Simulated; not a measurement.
# Th2TeN2, a composed functional: a self-consistent calculation at fixed positions

Program: an electronic-structure code (development build), plane waves with its own PAW datasets. The cell matches entry 2106252 of the Crystallography Open Database, at 0.983 times its volume per atom.

## Input

Lengths are in Å, energies in eV and positions fractional. Keys for the starting density, mixing and convergence are left out.

```yaml
crystal:
  lattice:
    - [0.0, 4.070622, 0.0]
    - [4.070622, 0.0, 0.0]
    - [2.035311, 2.035311, -6.470002]
  atoms:
    - { symbol: Th, position: [0.344, 0.344, 0.312] }
    - { symbol: Th, position: [0.656, 0.656, 0.688] }
    - { symbol: Te, position: [0.0, 0.0, 0.0] }
    - { symbol: "N", position: [0.25, 0.75, 0.5] }
    - { symbol: "N", position: [0.75, 0.25, 0.5] }
kpoints:
  mp_grid: { grid: [5, 5, 3], shift: [0.0, 0.0, 0.0] }
magnetization:
  spin_polarized: false
scf:
  occupations: { method: fermi_dirac }
  lower_state_search: "off"
hamiltonian:
  pseudopotentials: { kind: paw }
  xc: { exchange: r2scan, correlation: pbe }
basis:
  ecutwfc: 500
```

## Result

- Free energy: -34259.5485 eV per cell, -6851.9097 eV per atom (its zero depends on the PAW datasets)
- Energy extrapolated to zero smearing: -34259.5485 eV per cell
- Valence electrons: 50
- k-points at the start of the run: 24
- Spin: not polarised

Electrons near each atom are the smooth valence density's integral over a sphere (radii in Å: Th 1.40, Te 1.40, N 1.02). The spheres may overlap, only waves up to 11 Å⁻¹ are summed, and the values aren't ionic charges.

| Atom | Electrons |
|---|---|
| Th 1 | 8.62 |
| Th 2 | 8.62 |
| Te 3 | 14.25 |
| N 4 | 5.02 |
| N 5 | 5.02 |

Long-wave Fourier components of the smooth valence density, as its integral over the cell times exp(-iG·r), in electrons:

| h k l | d, Å | Re | Im |
|---|---|---|---|
| 0 0 1 | 6.470 | -2.44 | 0.00 |
| 0 1 0 | 3.883 | 5.05 | 0.00 |
| 0 1 1 | 3.883 | 5.05 | 0.00 |
| 1 0 0 | 3.883 | 5.05 | 0.00 |
| 1 0 1 | 3.883 | 5.05 | 0.00 |
| 0 0 2 | 3.235 | 11.3 | 0.00 |
| 0 1 2 | 2.961 | 16.7 | 0.00 |
| 0 1 -1 | 2.961 | 16.7 | 0.00 |
| 1 0 2 | 2.961 | 16.7 | 0.00 |
| 1 0 -1 | 2.961 | 16.7 | 0.00 |
| 1 1 1 | 2.878 | 9.17 | 0.00 |
| 1 -1 0 | 2.878 | 9.17 | 0.00 |
| 1 1 0 | 2.630 | 12.4 | 0.00 |
| 1 1 2 | 2.630 | 12.4 | 0.00 |

This state isn't known to be the ground state.
